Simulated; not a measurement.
# YPd2Ge, r2SCAN with spin-orbit coupling: a self-consistent calculation at fixed positions

Program: an electronic-structure code (development build), plane waves with its own PAW datasets. The cell is a known structure type with other elements put in, then strained and with its atoms displaced. It was generated, and needn't be a real material.

## Input

Lengths are in Å, energies in eV and positions fractional. Keys for the starting density, mixing and convergence are left out.

```yaml
crystal:
  lattice:
    - [0.012013, 3.220901, 3.308534]
    - [3.313674, -0.001437, 3.321984]
    - [3.381715, 3.302392, -0.069479]
  atoms:
    - { symbol: "Y", position: [0.509845, 0.48496, 0.511358] }
    - { symbol: Pd, position: [0.264312, 0.231703, 0.246843], spin: 1, spin_axis: [0.71537, 0.69859, -0.0147] }
    - { symbol: Pd, position: [0.749539, 0.752289, 0.737302], spin: 1, spin_axis: [0.71537, 0.69859, -0.0147] }
    - { symbol: Ge, position: [0.022829, 0.988372, 0.998527] }
kpoints:
  mp_grid: { grid: [5, 5, 5], shift: [0.5, 0.5, 0.0] }
magnetization:
  noncollinear: true
  spin_orbit: true
scf:
  occupations: { method: fermi_dirac, width: 0.0468 }
hamiltonian:
  pseudopotentials: { kind: paw_fr }
  xc: r2scan
basis:
  ecutwfc: 500
```

## Result

- Free energy: -22115.0913 eV per cell, -5528.7728 eV per atom (its zero depends on the PAW datasets)
- Energy extrapolated to zero smearing: -22115.0846 eV per cell
- Valence electrons: 61
- k-points at the start of the run: 125
- Spin: spinor wavefunctions, with every site's spin moment under 0.01 μB

Electrons near each atom are the smooth valence density's integral over a sphere (radii in Å: Y 1.40, Pd 1.40, Ge 1.40). The spheres may overlap, only waves up to 11 Å⁻¹ are summed, and the values aren't ionic charges.

| Atom | Electrons |
|---|---|
| Y 1 | 8.94 |
| Pd 2 | 17.34 |
| Pd 3 | 17.34 |
| Ge 4 | 12.84 |

Long-wave Fourier components of the smooth valence density, as its integral over the cell times exp(-iG·r), in electrons:

| h k l | d, Å | Re | Im |
|---|---|---|---|
| 0 0 1 | 3.915 | 3.41 | 0.55 |
| 0 1 0 | 3.810 | 6.04 | 0.26 |
| 1 1 1 | 3.808 | 4.57 | -0.38 |
| 1 0 0 | 3.788 | 2.90 | -1.09 |
| 1 1 0 | 3.349 | -9.22 | -0.70 |
| 0 1 1 | 3.341 | -9.08 | -1.56 |
| 1 0 1 | 3.261 | -9.13 | -2.29 |
| 1 0 -1 | 2.385 | 30.7 | -2.97 |
| 0 1 -1 | 2.366 | 30.4 | 1.15 |
| 1 1 2 | 2.362 | 30.4 | 1.14 |
| 1 2 1 | 2.346 | 30.1 | 2.27 |
| 2 1 1 | 2.308 | 29.5 | -1.76 |
| 1 -1 0 | 2.306 | 29.3 | -3.97 |
| 1 1 -1 | 2.042 | 5.16 | -0.92 |

This state isn't known to be the ground state.
